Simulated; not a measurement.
# Cl8H2, r2SCAN: a self-consistent calculation at fixed positions

Program: an electronic-structure code (development build), plane waves with its own PAW datasets. The cell is a known structure type with other elements put in, at an estimated volume. It was generated, and needn't be a real material.

## Input

Lengths are in Å, energies in eV and positions fractional. Keys for the starting density, mixing and convergence are left out.

```yaml
crystal:
  lattice:
    - [0.0, 6.544615, 0.0]
    - [5.746703, -3.272307, 0.0]
    - [-0.53036, 3.272307, -5.889786]
  atoms:
    - { symbol: Cl, position: [0.1871, 0.2105, 0.8363] }
    - { symbol: Cl, position: [0.8129, 0.7895, 0.1637] }
    - { symbol: Cl, position: [0.2871, 0.7597, 0.1855] }
    - { symbol: Cl, position: [0.7129, 0.2403, 0.8145] }
    - { symbol: Cl, position: [0.2792, 0.7443, 0.6983] }
    - { symbol: Cl, position: [0.2332, 0.2557, 0.3017] }
    - { symbol: Cl, position: [0.7208, 0.2557, 0.3017] }
    - { symbol: Cl, position: [0.7668, 0.7443, 0.6983] }
    - { symbol: H, position: [0.27974, 0.0, 0.0] }
    - { symbol: H, position: [0.72026, 0.0, 0.0] }
kpoints:
  mp_grid: { grid: [4, 3, 3], shift: [0.0, 0.5, 0.5] }
magnetization:
  spin_polarized: false
scf:
  occupations: { method: gaussian, width: 0.2655 }
  lower_state_search: "off"
hamiltonian:
  pseudopotentials: { kind: paw }
  xc: r2scan
basis:
  ecutwfc: 500
```

## Result

- Free energy: -8692.0212 eV per cell, -869.2021 eV per atom (its zero depends on the PAW datasets)
- Energy extrapolated to zero smearing: -8691.6691 eV per cell
- Valence electrons: 58
- k-points at the start of the run: 19
- Spin: not polarised

Electrons near each atom are the smooth valence density's integral over a sphere (radii in Å: Cl 1.28, H 0.66). The spheres may overlap, only waves up to 11 Å⁻¹ are summed, and the values aren't ionic charges.

| Atom | Electrons |
|---|---|
| Cl 1 | 5.89 |
| Cl 2 | 5.89 |
| Cl 3 | 5.90 |
| Cl 4 | 5.90 |
| Cl 5 | 5.87 |
| Cl 6 | 5.87 |
| Cl 7 | 5.87 |
| Cl 8 | 5.87 |
| H 9 | 0.32 |
| H 10 | 0.32 |

Long-wave Fourier components of the smooth valence density, as its integral over the cell times exp(-iG·r), in electrons:

| h k l | d, Å | Re | Im |
|---|---|---|---|
| 0 0 1 | 5.890 | 4.68 | 0.00 |
| 0 1 0 | 5.723 | 4.20 | 0.00 |
| 1 0 0 | 5.209 | 0.56 | 0.00 |
| 1 -1 1 | 5.209 | 0.56 | 0.00 |
| 1 0 1 | 5.031 | -0.09 | 0.00 |
| 1 -1 0 | 5.031 | -0.09 | 0.00 |
| 0 1 -1 | 4.302 | 4.31 | 0.00 |
| 0 1 1 | 3.932 | 1.36 | 0.00 |
| 1 0 -1 | 3.300 | 1.71 | 0.00 |
| 1 -1 2 | 3.300 | 1.71 | 0.00 |
| 2 -1 1 | 3.272 | -0.82 | 0.00 |
| 1 1 0 | 3.240 | 0.95 | 0.00 |
| 1 -2 1 | 3.240 | 0.94 | 0.00 |
| 1 0 2 | 3.165 | 0.98 | 0.00 |

This state isn't known to be the ground state.
